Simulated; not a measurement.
# YRh3BN4Cl4, a composed functional: a self-consistent calculation at fixed positions

Program: an electronic-structure code (development build), plane waves with its own PAW datasets. The cell is a stack of two films. It was generated, and needn't be a real material.

## Input

Lengths are in Å, energies in eV and positions fractional. Keys for the starting density, mixing and convergence are left out.

```yaml
crystal:
  lattice:
    - [3.926332, 0.057691, -0.069796]
    - [-0.057691, -4.056477, 0.040754]
    - [-0.344675, -0.201258, 19.345515]
  atoms:
    - { symbol: "Y", position: [0.244125, 0.561346, 0.063133] }
    - { symbol: Rh, position: [0.702751, 0.103796, 0.045091] }
    - { symbol: Rh, position: [0.18173, 0.06988, 0.164266] }
    - { symbol: Rh, position: [0.684447, 0.541152, 0.162673] }
    - { symbol: B, position: [0.749184, 0.060984, 0.172761] }
    - { symbol: "N", position: [0.981697, 0.110562, 0.381637] }
    - { symbol: "N", position: [0.944056, 0.0544, 0.561278] }
    - { symbol: "N", position: [0.975281, 0.107068, 0.763664] }
    - { symbol: "N", position: [0.02129, 0.079448, 0.933852] }
    - { symbol: Cl, position: [0.418135, 0.534506, 0.306139] }
    - { symbol: Cl, position: [0.425199, 0.622987, 0.477814] }
    - { symbol: Cl, position: [0.399467, 0.512142, 0.646467] }
    - { symbol: Cl, position: [0.40873, 0.542054, 0.849511] }
kpoints:
  mp_grid: { grid: [5, 5, 1], shift: [0.5, 0.0, 0.0] }
magnetization:
  spin_polarized: false
scf:
  occupations: { method: fermi_dirac }
  lower_state_search: "off"
hamiltonian:
  pseudopotentials: { kind: paw }
  xc: { exchange: r2scan, correlation: pbe }
basis:
  ecutwfc: 500
```

## Result

- Free energy: -29101.4497 eV per cell, -2238.5731 eV per atom (its zero depends on the PAW datasets)
- Energy extrapolated to zero smearing: -29101.0210 eV per cell
- Valence electrons: 113
- k-points at the start of the run: 13
- Spin: not polarised

Electrons near each atom are the smooth valence density's integral over a sphere (radii in Å: Y 1.40, Rh 1.40, B 1.15, N 1.02, Cl 1.28). The spheres may overlap, only waves up to 11 Å⁻¹ are summed, and the values aren't ionic charges.

| Atom | Electrons |
|---|---|
| Y 1 | 9.08 |
| Rh 2 | 16.16 |
| Rh 3 | 16.73 |
| Rh 4 | 16.56 |
| B 5 | 3.76 |
| N 6 | 3.93 |
| N 7 | 3.90 |
| N 8 | 3.91 |
| N 9 | 4.10 |
| Cl 10 | 5.95 |
| Cl 11 | 5.86 |
| Cl 12 | 5.86 |
| Cl 13 | 5.87 |

Long-wave Fourier components of the smooth valence density, as its integral over the cell times exp(-iG·r), in electrons:

| h k l | d, Å | Re | Im |
|---|---|---|---|
| 0 0 1 | 19.334 | 32.1 | -31.0 |
| 0 0 2 | 9.667 | 3.87 | -34.9 |
| 0 0 3 | 6.444 | -18.7 | -16.3 |
| 0 0 4 | 4.833 | -15.2 | 0.93 |
| 0 1 0 | 4.055 | 0.42 | -10.3 |
| 0 1 1 | 3.984 | 5.69 | -8.90 |
| 0 1 -1 | 3.953 | 9.01 | -8.42 |
| 1 0 0 | 3.923 | -4.25 | -0.38 |
| 1 0 -1 | 3.872 | -3.68 | 4.71 |
| 0 0 5 | 3.867 | 6.96 | 6.90 |
| 1 0 1 | 3.819 | 3.59 | 10.5 |
| 0 1 2 | 3.765 | 4.54 | -3.28 |
| 0 1 -2 | 3.713 | 12.1 | 0.03 |
| 1 0 -2 | 3.681 | -5.91 | 3.36 |

This state isn't known to be the ground state.
